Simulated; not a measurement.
# Sn2V2Fe4, PBE: a self-consistent calculation at fixed positions

Program: an electronic-structure code (development build), plane waves with its own PAW datasets. The cell is strained, with displaced atoms. It was generated, and needn't be a real material.

## Input

Lengths are in Å, energies in eV and positions fractional. Keys for the starting density, mixing and convergence are left out.

```yaml
crystal:
  lattice:
    - [-5.923192, 3.341205, 3.031273]
    - [2.908912, -0.099805, 3.025709]
    - [2.812881, 3.047548, -0.003774]
  atoms:
    - { symbol: Sn, position: [0.006421, 0.990137, 0.010914] }
    - { symbol: Sn, position: [0.507755, 0.493715, 0.497943] }
    - { symbol: V, position: [0.219241, 0.690708, 0.739683] }
    - { symbol: V, position: [0.759003, 0.292596, 0.216906] }
    - { symbol: Fe, position: [0.120977, 0.375827, 0.37153] }
    - { symbol: Fe, position: [0.636111, 0.885611, 0.900694] }
    - { symbol: Fe, position: [0.390997, 0.170192, 0.130401] }
    - { symbol: Fe, position: [0.860641, 0.591891, 0.586288] }
kpoints:
  mp_grid: { grid: [3, 5, 5], shift: [0.5, 0.5, 0.0] }
magnetization:
  spin_polarized: false
scf:
  occupations: { method: fermi_dirac }
  lower_state_search: "off"
hamiltonian:
  pseudopotentials: { kind: paw }
  xc: pbe
basis:
  ecutwfc: 420
```

## Result

- Free energy: -35794.0303 eV per cell, -4474.2538 eV per atom (its zero depends on the PAW datasets)
- Energy extrapolated to zero smearing: -35793.8710 eV per cell
- Valence electrons: 118
- k-points at the start of the run: 38
- Spin: not polarised

Electrons near each atom are the smooth valence density's integral over a sphere (radii in Å: Sn 1.40, V 1.40, Fe 1.40). The spheres may overlap, only waves up to 11 Å⁻¹ are summed, and the values aren't ionic charges.

| Atom | Electrons |
|---|---|
| Sn 1 | 12.70 |
| Sn 2 | 12.71 |
| V 3 | 12.31 |
| V 4 | 12.45 |
| Fe 5 | 16.07 |
| Fe 6 | 15.92 |
| Fe 7 | 15.92 |
| Fe 8 | 16.13 |

Long-wave Fourier components of the smooth valence density, as the integral over the cell of the density times exp(-iG·r), in electrons:

| h k l | d, Å | Re | Im |
|---|---|---|---|
| 1 0 0 | 7.134 | 1.96 | 3.32 |
| 0 0 1 | 3.680 | 0.64 | -5.12 |
| 0 1 0 | 3.671 | -10.1 | -4.92 |
| 2 0 0 | 3.567 | -0.17 | -4.46 |
| 1 -1 0 | 3.565 | 0.77 | -1.78 |
| 1 -1 -1 | 3.482 | 6.29 | 6.22 |
| 1 0 -1 | 3.418 | -3.61 | 1.03 |
| 0 1 1 | 3.412 | 4.92 | -1.37 |
| 1 0 1 | 3.141 | -12.4 | 2.18 |
| 1 1 0 | 3.028 | -13.3 | 4.27 |
| 2 -1 -1 | 2.907 | -12.6 | -2.33 |
| 2 -1 0 | 2.858 | -0.73 | 0.17 |
| 1 1 1 | 2.788 | -1.10 | 8.77 |
| 2 0 -1 | 2.705 | -3.99 | 1.46 |

This state isn't known to be the ground state. Spin polarisation was switched off, and a magnetic state may lie much lower.
